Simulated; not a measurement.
# P4K4Pd2, r2SCAN: a self-consistent calculation at fixed positions

Program: an electronic-structure code (development build), plane waves with its own PAW datasets. The cell matches entry 7221367 of the Crystallography Open Database, at 0.972 times its volume per atom.

## Input

Lengths are in Å, energies in eV and positions fractional. Keys for the starting density, mixing and convergence are left out.

```yaml
crystal:
  lattice:
    - [3.1477934, 6.88403346, 0.0]
    - [3.1477934, -6.88403346, 0.0]
    - [0.0, 0.0, -5.84484061]
  atoms:
    - { symbol: P, position: [0.2822, 0.0586, 0.75] }
    - { symbol: P, position: [0.7178, 0.9414, 0.25] }
    - { symbol: P, position: [0.0586, 0.2822, 0.25] }
    - { symbol: P, position: [0.9414, 0.7178, 0.75] }
    - { symbol: K, position: [0.4194, 0.5806, 0.75] }
    - { symbol: K, position: [0.5806, 0.4194, 0.25] }
    - { symbol: Pd, position: [0.0, 0.0, 0.0] }
    - { symbol: Pd, position: [0.0, 0.0, 0.5] }
    - { symbol: K, position: [0.7118, 0.2882, 0.75] }
    - { symbol: K, position: [0.2882, 0.7118, 0.25] }
kpoints:
  mp_grid: { grid: [3, 3, 3], shift: [0.0, 0.0, 0.5] }
magnetization:
  spin_polarized: false
scf:
  occupations: { method: fermi_dirac }
  lower_state_search: "off"
hamiltonian:
  pseudopotentials: { kind: paw }
  xc: r2scan
basis:
  ecutwfc: 500
```

## Result

- Free energy: -23180.1703 eV per cell, -2318.0170 eV per atom (its zero depends on the PAW datasets)
- Energy extrapolated to zero smearing: -23180.1676 eV per cell
- Valence electrons: 92
- k-points at the start of the run: 8
- Spin: not polarised

Electrons near each atom are the smooth valence density's integral over a sphere (radii in Å: P 1.39, K 1.40, Pd 1.40). The spheres may overlap, only waves up to 11 Å⁻¹ are summed, and the values aren't ionic charges.

| Atom | Electrons |
|---|---|
| P 1 | 4.88 |
| P 2 | 4.88 |
| P 3 | 4.88 |
| P 4 | 4.88 |
| K 5 | 7.83 |
| K 6 | 7.83 |
| Pd 7 | 17.58 |
| Pd 8 | 17.58 |
| K 9 | 8.09 |
| K 10 | 8.09 |

Long-wave Fourier components of the smooth valence density, as its integral over the cell times exp(-iG·r), in electrons:

| h k l | d, Å | Re | Im |
|---|---|---|---|
| 1 -1 0 | 6.884 | 30.3 | 0.00 |
| 0 1 0 | 5.725 | 21.2 | 0.00 |
| 1 0 0 | 5.725 | 21.2 | 0.00 |
| 1 -1 1 | 4.455 | 7.69 | 0.00 |
| 1 -1 -1 | 4.455 | -7.69 | 0.00 |
| 0 1 1 | 4.090 | 2.63 | 0.00 |
| 0 1 -1 | 4.090 | -2.63 | 0.00 |
| 1 0 1 | 4.090 | -2.63 | 0.00 |
| 1 0 -1 | 4.090 | 2.63 | 0.00 |
| 1 -2 0 | 3.709 | 31.4 | 0.00 |
| 2 -1 0 | 3.709 | 31.4 | 0.00 |
| 2 -2 0 | 3.442 | 18.4 | 0.00 |
| 1 1 0 | 3.148 | 40.1 | 0.00 |
| 1 -2 1 | 3.131 | 21.3 | 0.00 |

This state isn't known to be the ground state.
